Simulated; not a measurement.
# Rh2O4, PBE: a self-consistent calculation at fixed positions

Program: an electronic-structure code (development build), plane waves with its own PAW datasets. The cell is a known structure type with other elements put in, at an estimated volume. It was generated, and needn't be a real material.

## Input

Lengths are in Å, energies in eV and positions fractional. Keys for the starting density, mixing and convergence are left out.

```yaml
crystal:
  lattice:
    - [4.57893013, 0.0, 0.0]
    - [0.0, 4.57893013, 0.0]
    - [0.0, 0.0, 3.0099674]
  atoms:
    - { symbol: Rh, position: [0.0, 0.0, 0.0], spin: 5.0 }
    - { symbol: Rh, position: [0.5, 0.5, 0.5], spin: -5.0 }
    - { symbol: O, position: [0.304, 0.304, 0.0] }
    - { symbol: O, position: [0.696, 0.696, 0.0] }
    - { symbol: O, position: [0.804, 0.196, 0.5] }
    - { symbol: O, position: [0.196, 0.804, 0.5] }
kpoints:
  mp_grid: { grid: [4, 4, 6], shift: [0.5, 0.5, 0.0] }
magnetization:
  spin_polarized: true
scf:
  occupations: { method: gaussian, width: 0.026 }
hamiltonian:
  pseudopotentials: { kind: paw }
  xc: pbe
basis:
  ecutwfc: 420
```

## Result

- Free energy: -15070.3471 eV per cell, -2511.7245 eV per atom (its zero depends on the PAW datasets)
- Energy extrapolated to zero smearing: -15070.3465 eV per cell
- Valence electrons: 58
- k-points at the start of the run: 24
- Spin: collinear
- Total spin moment of the cell: about -0.6 μB

Electrons near each atom are the smooth valence density's integral over a sphere (radii in Å: Rh 1.40, O 0.95). The spheres may overlap, only waves up to 11 Å⁻¹ are summed, and the values aren't ionic charges. The spin moments are the program's own, from other spheres that don't overlap.

| Atom | Electrons | Spin moment, μB |
|---|---|---|
| Rh 1 | 16.97 | -0.13 |
| Rh 2 | 16.97 | -0.13 |
| O 3 | 5.70 | -0.06 |
| O 4 | 5.70 | -0.06 |
| O 5 | 5.70 | -0.06 |
| O 6 | 5.70 | -0.06 |

Long-wave Fourier components of the smooth valence density, as its integral over the cell times exp(-iG·r), in electrons:

| h k l | d, Å | Re | Im |
|---|---|---|---|
| 1 1 0 | 3.238 | 24.2 | 0.00 |
| 1 -1 0 | 3.238 | 24.2 | 0.00 |
| 0 1 1 | 2.515 | 12.7 | 0.00 |
| 0 1 -1 | 2.515 | 12.7 | 0.00 |
| 1 0 1 | 2.515 | 12.7 | 0.00 |
| 1 0 -1 | 2.515 | 12.7 | 0.00 |
| 0 2 0 | 2.289 | 5.19 | 0.00 |
| 2 0 0 | 2.289 | 5.19 | 0.00 |
| 1 1 1 | 2.204 | -12.0 | 0.00 |
| 1 1 -1 | 2.204 | -12.0 | 0.00 |
| 1 -1 1 | 2.204 | 12.0 | 0.00 |
| 1 -1 -1 | 2.204 | 12.0 | 0.00 |
| 1 2 0 | 2.048 | 7.35 | 0.00 |
| 1 -2 0 | 2.048 | -7.35 | 0.00 |

This state isn't known to be the ground state.
